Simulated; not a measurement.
# Mg2Se4Cs4C2Cl6F6Si2, r2SCAN: a self-consistent calculation at fixed positions

Program: an electronic-structure code (development build), plane waves with its own PAW datasets. The cell is a stack of two films. It was generated, and needn't be a real material.

## Input

Lengths are in Å, energies in eV and positions fractional. Keys for the starting density, mixing and convergence are left out.

```yaml
crystal:
  lattice:
    - [7.193722, 0.017149, 0.027096]
    - [0.133321, 6.973776, -0.010009]
    - [0.057055, -0.022547, 14.879297]
  atoms:
    - { symbol: Mg, position: [0.257175, 0.804246, 0.046667] }
    - { symbol: Mg, position: [0.756256, 0.795008, 0.050059] }
    - { symbol: Se, position: [0.500986, 0.474877, 0.453395] }
    - { symbol: Se, position: [0.998534, 0.615615, 0.146291] }
    - { symbol: Se, position: [0.50245, 0.976276, 0.144318] }
    - { symbol: Se, position: [0.007715, 0.116273, 0.449475] }
    - { symbol: Cs, position: [0.996235, 0.126938, 0.19552] }
    - { symbol: Cs, position: [0.498248, 0.94758, 0.40262] }
    - { symbol: Cs, position: [0.001918, 0.630907, 0.402601] }
    - { symbol: Cs, position: [0.496544, 0.457478, 0.19839] }
    - { symbol: C, position: [0.681719, 0.355636, 0.865597] }
    - { symbol: C, position: [0.819645, 0.853361, 0.538425] }
    - { symbol: Cl, position: [0.261867, 0.313221, 0.842844] }
    - { symbol: Cl, position: [0.959174, 0.909455, 0.721846] }
    - { symbol: Cl, position: [0.232411, 0.909566, 0.559152] }
    - { symbol: Cl, position: [0.547125, 0.294915, 0.676011] }
    - { symbol: F, position: [0.69298, 0.14981, 0.872972] }
    - { symbol: F, position: [0.802188, 0.064936, 0.533144] }
    - { symbol: Cl, position: [0.457046, 0.75395, 0.777268] }
    - { symbol: Cl, position: [0.03556, 0.454293, 0.613639] }
    - { symbol: Si, position: [0.484412, 0.435728, 0.789369] }
    - { symbol: Si, position: [0.019924, 0.787399, 0.611934] }
    - { symbol: F, position: [0.653257, 0.430276, 0.940592] }
    - { symbol: F, position: [0.668455, 0.775627, 0.5637] }
    - { symbol: F, position: [0.065262, 0.81343, 0.919302] }
    - { symbol: F, position: [0.842058, 0.435557, 0.836611] }
kpoints:
  mp_grid: { grid: [3, 3, 2], shift: [0.0, 0.0, 0.0] }
magnetization:
  spin_polarized: false
scf:
  occupations: { method: fermi_dirac, width: 0.0449 }
  lower_state_search: "off"
hamiltonian:
  pseudopotentials: { kind: paw }
  xc: r2scan
basis:
  ecutwfc: 500
```

## Result

- Free energy: -61657.5978 eV per cell, -2371.4461 eV per atom (its zero depends on the PAW datasets)
- Energy extrapolated to zero smearing: -61657.5684 eV per cell
- Valence electrons: 220
- k-points at the start of the run: 10
- Spin: not polarised

Electrons near each atom are the smooth valence density's integral over a sphere (radii in Å: Mg 1.40, Se 1.40, Cs 1.40, C 1.06, Cl 1.28, F 0.96, Si 1.40). The spheres may overlap, only waves up to 11 Å⁻¹ are summed, and the values aren't ionic charges.

| Atom | Electrons |
|---|---|
| Mg 1 | 8.69 |
| Mg 2 | 8.73 |
| Se 3 | 14.84 |
| Se 4 | 15.04 |
| Se 5 | 15.05 |
| Se 6 | 15.00 |
| Cs 7 | 6.69 |
| Cs 8 | 6.71 |
| Cs 9 | 6.72 |
| Cs 10 | 6.68 |
| C 11 | 5.70 |
| C 12 | 4.90 |
| Cl 13 | 6.33 |
| Cl 14 | 6.42 |
| Cl 15 | 6.45 |
| Cl 16 | 6.32 |
| F 17 | 6.78 |
| F 18 | 6.81 |
| Cl 19 | 6.16 |
| Cl 20 | 6.16 |
| Si 21 | 4.33 |
| Si 22 | 4.72 |
| F 23 | 7.01 |
| F 24 | 6.93 |
| F 25 | 6.62 |
| F 26 | 6.86 |

Long-wave Fourier components of the smooth valence density, as its integral over the cell times exp(-iG·r), in electrons:

| h k l | d, Å | Re | Im |
|---|---|---|---|
| 0 0 1 | 14.879 | -6.99 | -3.01 |
| 0 0 2 | 7.439 | 29.7 | -11.3 |
| 1 0 0 | 7.192 | 3.05 | 20.0 |
| 0 1 0 | 6.973 | 5.19 | 18.3 |
| 1 0 1 | 6.495 | -15.7 | -0.65 |
| 1 0 -1 | 6.456 | 2.43 | 1.43 |
| 0 1 -1 | 6.322 | -19.5 | 20.4 |
| 0 1 1 | 6.307 | 4.49 | 4.88 |
| 1 0 2 | 5.191 | 2.63 | 2.23 |
| 1 0 -2 | 5.151 | 10.0 | 13.2 |
| 0 1 -2 | 5.096 | -19.6 | 31.0 |
| 0 1 2 | 5.080 | 43.1 | -1.39 |
| 1 1 0 | 5.061 | 15.8 | 9.03 |
| 0 0 3 | 4.960 | -58.8 | -20.6 |

This state isn't known to be the ground state.
